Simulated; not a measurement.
# Ge2Gd2Ti2, a composed functional +U: a self-consistent calculation at fixed positions

Program: an electronic-structure code (development build), plane waves with its own PAW datasets. The cell matches entry 1532304 of the Crystallography Open Database, at 1.022 times its volume per atom.

## Input

Lengths are in Å, energies in eV and positions fractional. Keys for the starting density, mixing and convergence are left out.

```yaml
crystal:
  lattice:
    - [-2.0549264, 2.0549264, 7.78152275]
    - [2.0549264, -2.0549264, 7.78152275]
    - [2.0549264, 2.0549264, -7.78152275]
  atoms:
    - { symbol: Ge, position: [0.122, 0.122, 0.0] }
    - { symbol: Ge, position: [0.878, 0.878, 0.0] }
    - { symbol: Gd, position: [0.327, 0.327, 0.0] }
    - { symbol: Gd, position: [0.673, 0.673, 0.0] }
    - { symbol: Ti, position: [0.5, 0.0, 0.5] }
    - { symbol: Ti, position: [0.0, 0.5, 0.5] }
kpoints:
  mp_grid: { grid: [5, 5, 6], shift: [0.5, 0.5, 0.5] }
magnetization:
  spin_polarized: false
scf:
  occupations: { method: fermi_dirac, width: 0.0199 }
hamiltonian:
  pseudopotentials: { kind: paw }
  xc: { exchange: { rpbe: 0.29, pbe: 0.71 }, correlation: vwn5 }
  hubbard:
    projectors: all-electron-ortho-atomic
    sites:
      - { species: Gd, l: f, u_eff: 2.31 }
      - { species: Ti, l: d, u_eff: 2.72 }
basis:
  ecutwfc: 420
```

## Result

- Free energy: -32516.8544 eV per cell, -5419.4757 eV per atom (its zero depends on the PAW datasets)
- Energy extrapolated to zero smearing: -32516.8511 eV per cell
- Valence electrons: 88
- k-points at the start of the run: 45
- Spin: not polarised

Electrons near each atom are the smooth valence density's integral over a sphere (radii in Å: Ge 1.40, Gd 1.40, Ti 1.40). The spheres may overlap, only waves up to 11 Å⁻¹ are summed, and the values aren't ionic charges.

| Atom | Electrons |
|---|---|
| Ge 1 | 13.23 |
| Ge 2 | 13.23 |
| Gd 3 | 15.98 |
| Gd 4 | 15.98 |
| Ti 5 | 10.80 |
| Ti 6 | 10.80 |

Eigenvalues of the Hubbard occupation matrices (for one spin):

- Gd 3 4f: 0.00 0.00 0.00 0.95 0.96 0.97 0.97
- Gd 4 4f: 0.00 0.00 0.00 0.95 0.96 0.97 0.97
- Ti 5 3d: 0.09 0.14 0.29 0.31 0.55
- Ti 6 3d: 0.09 0.14 0.29 0.31 0.55

Long-wave Fourier components of the smooth valence density, as its integral over the cell times exp(-iG·r), in electrons:

| h k l | d, Å | Re | Im |
|---|---|---|---|
| 1 1 -1 | 7.782 | 4.50 | 0.00 |
| 0 1 0 | 3.974 | 4.14 | 0.00 |
| 0 1 -1 | 3.974 | 4.14 | 0.00 |
| 1 0 0 | 3.974 | 4.14 | 0.00 |
| 1 0 -1 | 3.974 | 4.14 | 0.00 |
| 2 2 -2 | 3.891 | -14.0 | 0.00 |
| 2 1 -2 | 3.221 | 8.66 | 0.00 |
| 1 2 -2 | 3.221 | 8.66 | 0.00 |
| 1 2 -1 | 3.221 | 8.66 | 0.00 |
| 2 1 -1 | 3.221 | 8.66 | 0.00 |
| 0 0 1 | 2.906 | 25.8 | 0.00 |
| 1 -1 0 | 2.906 | 25.8 | 0.00 |
| 1 1 -2 | 2.722 | -23.8 | 0.00 |
| 2 0 -1 | 2.722 | -23.8 | 0.00 |

This state isn't known to be the ground state.
